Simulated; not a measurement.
# Ru2SrSb2, RPBE: a self-consistent calculation at fixed positions

Program: an electronic-structure code (development build), plane waves with its own PAW datasets. The cell is a known structure type with other elements put in, at an estimated volume. It was generated, and needn't be a real material.

## Input

Lengths are in Å, energies in eV and positions fractional. Keys for the starting density, mixing and convergence are left out.

```yaml
crystal:
  lattice:
    - [0.0, 4.471903, 0.0]
    - [4.471903, 0.0, 0.0]
    - [2.235952, 2.235952, -5.402201]
  atoms:
    - { symbol: Ru, position: [0.75, 0.25, 0.5] }
    - { symbol: Ru, position: [0.25, 0.75, 0.5] }
    - { symbol: Sr, position: [0.0, 0.0, 0.0] }
    - { symbol: Sb, position: [0.375, 0.375, 0.25] }
    - { symbol: Sb, position: [0.625, 0.625, 0.75] }
kpoints:
  mp_grid: { grid: [4, 4, 4], shift: [0.0, 0.0, 0.5] }
magnetization:
  spin_polarized: false
scf:
  occupations: { method: fermi_dirac }
  lower_state_search: "off"
hamiltonian:
  pseudopotentials: { kind: paw }
  xc: rpbe
basis:
  ecutwfc: 420
```

## Result

- Free energy: -28310.8397 eV per cell, -5662.1679 eV per atom (its zero depends on the PAW datasets)
- Energy extrapolated to zero smearing: -28310.7936 eV per cell
- Valence electrons: 72
- k-points at the start of the run: 11
- Spin: not polarised

Electrons near each atom are the smooth valence density's integral over a sphere (radii in Å: Ru 1.40, Sr 1.40, Sb 1.40). The spheres may overlap, only waves up to 11 Å⁻¹ are summed, and the values aren't ionic charges.

| Atom | Electrons |
|---|---|
| Ru 1 | 15.20 |
| Ru 2 | 15.20 |
| Sr 3 | 8.07 |
| Sb 4 | 13.44 |
| Sb 5 | 13.44 |

Long-wave Fourier components of the smooth valence density, as its integral over the cell times exp(-iG·r), in electrons:

| h k l | d, Å | Re | Im |
|---|---|---|---|
| 0 0 1 | 5.402 | -19.8 | 0.00 |
| 0 1 1 | 4.132 | -9.26 | 0.00 |
| 1 0 1 | 4.132 | -9.26 | 0.00 |
| 0 1 0 | 4.132 | -9.26 | 0.00 |
| 1 0 0 | 4.132 | -9.26 | 0.00 |
| 1 1 1 | 3.162 | 3.07 | 0.00 |
| 1 -1 0 | 3.162 | 3.07 | 0.00 |
| 0 1 2 | 2.805 | 16.0 | 0.00 |
| 1 0 2 | 2.805 | 16.0 | 0.00 |
| 0 1 -1 | 2.805 | 16.0 | 0.00 |
| 1 0 -1 | 2.805 | 16.0 | 0.00 |
| 1 1 0 | 2.729 | 21.7 | 0.00 |
| 1 1 2 | 2.729 | 21.7 | 0.00 |
| 1 -1 1 | 2.729 | 21.7 | 0.00 |

This state isn't known to be the ground state.
